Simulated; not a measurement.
# S16Ga4In4Cd4Si, a composed functional: a self-consistent calculation at fixed positions

Program: an electronic-structure code (development build), plane waves with its own PAW datasets. The cell is a crystal's, with a point defect. It was generated, and needn't be a real material.

## Input

Lengths are in Å, energies in eV and positions fractional. Keys for the starting density, mixing and convergence are left out.

```yaml
crystal:
  lattice:
    - [8.114298, 0.228564, -0.072299]
    - [-3.859207, 6.84323, -0.113574]
    - [3.939652, -0.166685, 13.135581]
  atoms:
    - { symbol: S, position: [0.329268, 0.998134, 0.332044] }
    - { symbol: S, position: [0.335497, 0.49416, 0.331746] }
    - { symbol: S, position: [0.828063, 0.996971, 0.33394] }
    - { symbol: S, position: [0.823831, 0.483742, 0.344988] }
    - { symbol: S, position: [0.113537, 0.344371, 0.103927] }
    - { symbol: S, position: [0.11667, 0.827071, 0.105822] }
    - { symbol: S, position: [0.620581, 0.328221, 0.098669] }
    - { symbol: S, position: [0.619764, 0.840168, 0.098856] }
    - { symbol: Ga, position: [0.01764, 0.337293, 0.283997] }
    - { symbol: Ga, position: [0.024195, 0.82627, 0.285892] }
    - { symbol: Ga, position: [0.501377, 0.312197, 0.292201] }
    - { symbol: Ga, position: [0.547638, 0.845202, 0.281185] }
    - { symbol: In, position: [0.254962, 0.332724, 0.803246] }
    - { symbol: In, position: [0.26718, 0.814355, 0.810466] }
    - { symbol: In, position: [0.773509, 0.329617, 0.800289] }
    - { symbol: In, position: [0.749133, 0.807651, 0.809263] }
    - { symbol: Cd, position: [0.242573, 0.999084, 0.536667] }
    - { symbol: Cd, position: [0.238388, 0.492528, 0.540012] }
    - { symbol: Cd, position: [0.747775, 0.005844, 0.53987] }
    - { symbol: Cd, position: [0.713987, 0.471171, 0.540759] }
    - { symbol: S, position: [0.389383, 0.189523, 0.91701] }
    - { symbol: S, position: [0.377788, 0.691747, 0.92112] }
    - { symbol: S, position: [0.866051, 0.163962, 0.912313] }
    - { symbol: S, position: [0.877867, 0.669579, 0.923963] }
    - { symbol: S, position: [0.364965, 0.31239, 0.610065] }
    - { symbol: S, position: [0.362778, 0.834621, 0.613699] }
    - { symbol: S, position: [0.858915, 0.341316, 0.61578] }
    - { symbol: S, position: [0.879264, 0.833251, 0.608883] }
    - { symbol: Si, position: [0.130749, 0.697144, 0.404238] }
kpoints:
  mp_grid: { grid: [3, 3, 2], shift: [0.0, 0.5, 0.0] }
magnetization:
  spin_polarized: false
scf:
  occupations: { method: gaussian, width: 0.1735 }
  lower_state_search: "off"
hamiltonian:
  pseudopotentials: { kind: paw }
  xc: { exchange: r2scan, correlation: pbesol }
total_charge: 1
basis:
  ecutwfc: 500
```

## Result

- Free energy: -85959.1854 eV per cell, -2964.1098 eV per atom (its zero depends on the PAW datasets)
- Energy extrapolated to zero smearing: -85959.0617 eV per cell
- Valence electrons: 283
- k-points at the start of the run: 10
- Spin: not polarised

Electrons near each atom are the smooth valence density's integral over a sphere (radii in Å: S 1.32, Ga 1.40, In 1.40, Cd 1.40, Si 1.40). The spheres may overlap, only waves up to 11 Å⁻¹ are summed, and the values aren't ionic charges.

| Atom | Electrons |
|---|---|
| S 1 | 5.51 |
| S 2 | 5.35 |
| S 3 | 5.37 |
| S 4 | 5.42 |
| S 5 | 4.98 |
| S 6 | 4.98 |
| S 7 | 4.90 |
| S 8 | 4.97 |
| Ga 9 | 11.98 |
| Ga 10 | 12.01 |
| Ga 11 | 12.01 |
| Ga 12 | 11.92 |
| In 13 | 11.19 |
| In 14 | 11.24 |
| In 15 | 11.26 |
| In 16 | 11.20 |
| Cd 17 | 18.87 |
| Cd 18 | 18.64 |
| Cd 19 | 18.65 |
| Cd 20 | 18.78 |
| S 21 | 5.01 |
| S 22 | 5.10 |
| S 23 | 5.06 |
| S 24 | 5.02 |
| S 25 | 5.50 |
| S 26 | 5.39 |
| S 27 | 5.49 |
| S 28 | 5.36 |
| Si 29 | 3.28 |

Long-wave Fourier components of the smooth valence density, as its integral over the cell times exp(-iG·r), in electrons:

| h k l | d, Å | Re | Im |
|---|---|---|---|
| 0 0 1 | 13.161 | -62.9 | 7.08 |
| 1 0 0 | 6.988 | -0.07 | -1.53 |
| 0 1 0 | 6.945 | -1.30 | -1.76 |
| 1 0 1 | 6.862 | -1.72 | 0.50 |
| 1 -1 1 | 6.627 | -1.20 | 5.05 |
| 1 -1 0 | 6.604 | -5.78 | -1.07 |
| 0 0 2 | 6.581 | -1.28 | 12.7 |
| 0 1 -1 | 6.252 | -1.67 | 8.19 |
| 0 1 1 | 6.038 | 1.25 | 1.52 |
| 1 0 -1 | 5.656 | 1.28 | 4.29 |
| 1 0 2 | 5.460 | -0.26 | 0.17 |
| 1 -1 2 | 5.411 | 1.03 | -5.42 |
| 1 -1 -1 | 5.373 | 2.15 | 3.33 |
| 0 1 -2 | 4.880 | 4.85 | -0.52 |

This state isn't known to be the ground state.
